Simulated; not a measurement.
# Zr4F12, PBE: a self-consistent calculation at fixed positions

Program: an electronic-structure code (development build), plane waves with its own PAW datasets. The cell is a slab in vacuum. It was generated, and needn't be a real material.

## Input

Lengths are in Å, energies in eV and positions fractional. Keys for the starting density, mixing and convergence are left out.

```yaml
crystal:
  lattice:
    - [4.187033, 0.0, 0.0]
    - [0.026004, 6.096935, 0.0]
    - [0.0, 0.0, 14.469618]
  atoms:
    - { symbol: Zr, position: [0.053641, 0.364891, 0.347849] }
    - { symbol: Zr, position: [0.555501, 0.138949, 0.105166] }
    - { symbol: Zr, position: [0.401253, 0.862485, 0.34464] }
    - { symbol: Zr, position: [0.91652, 0.639252, 0.115654] }
    - { symbol: F, position: [0.578288, 0.522879, 0.330867] }
    - { symbol: F, position: [0.068249, 0.995331, 0.103656] }
    - { symbol: F, position: [0.908415, 0.040438, 0.337901] }
    - { symbol: F, position: [0.413432, 0.468062, 0.117284] }
    - { symbol: F, position: [0.373016, 0.209828, 0.255648] }
    - { symbol: F, position: [0.827994, 0.354526, 0.1925] }
    - { symbol: F, position: [0.117252, 0.651503, 0.416556] }
    - { symbol: F, position: [0.542165, 0.845324, 0.023654] }
    - { symbol: F, position: [0.637129, 0.85203, 0.199003] }
    - { symbol: F, position: [0.126112, 0.693034, 0.252639] }
    - { symbol: F, position: [0.845838, 0.32536, 0.029171] }
    - { symbol: F, position: [0.366137, 0.197897, 0.428586] }
kpoints:
  mp_grid: { grid: [4, 3, 1], shift: [0.0, 0.5, 0.0] }
magnetization:
  spin_polarized: false
scf:
  occupations: { method: fermi_dirac }
  lower_state_search: "off"
hamiltonian:
  pseudopotentials: { kind: paw }
  xc: pbe
basis:
  ecutwfc: 420
```

## Result

- Free energy: -26450.4610 eV per cell, -1653.1538 eV per atom (its zero depends on the PAW datasets)
- Energy extrapolated to zero smearing: -26450.2059 eV per cell
- Valence electrons: 132
- k-points at the start of the run: 7
- Spin: not polarised

Electrons near each atom are the smooth valence density's integral over a sphere (radii in Å: Zr 1.40, F 0.96). The spheres may overlap, only waves up to 11 Å⁻¹ are summed, and the values aren't ionic charges.

| Atom | Electrons |
|---|---|
| Zr 1 | 10.27 |
| Zr 2 | 10.21 |
| Zr 3 | 10.13 |
| Zr 4 | 10.04 |
| F 5 | 6.76 |
| F 6 | 6.75 |
| F 7 | 6.76 |
| F 8 | 6.77 |
| F 9 | 6.76 |
| F 10 | 6.80 |
| F 11 | 6.79 |
| F 12 | 6.70 |
| F 13 | 6.78 |
| F 14 | 6.80 |
| F 15 | 6.75 |
| F 16 | 6.73 |

Long-wave Fourier components of the smooth valence density, as its integral over the cell times exp(-iG·r), in electrons:

| h k l | d, Å | Re | Im |
|---|---|---|---|
| 0 0 1 | 14.470 | 13.9 | -90.0 |
| 0 0 2 | 7.235 | -11.2 | -3.42 |
| 0 1 0 | 6.097 | -1.86 | -3.16 |
| 0 1 1 | 5.619 | 1.43 | 2.55 |
| 0 1 -1 | 5.619 | 3.81 | -2.66 |
| 0 0 3 | 4.823 | 14.7 | -29.5 |
| 0 1 2 | 4.662 | 2.25 | -3.54 |
| 0 1 -2 | 4.662 | 3.42 | -1.34 |
| 1 0 0 | 4.187 | -2.69 | -0.80 |
| 1 0 1 | 4.022 | -5.78 | 19.8 |
| 1 0 -1 | 4.022 | -1.58 | 18.6 |
| 0 1 3 | 3.783 | -0.88 | -0.11 |
| 0 1 -3 | 3.783 | 6.03 | 0.81 |
| 1 0 2 | 3.624 | 15.7 | 4.26 |

This state isn't known to be the ground state.
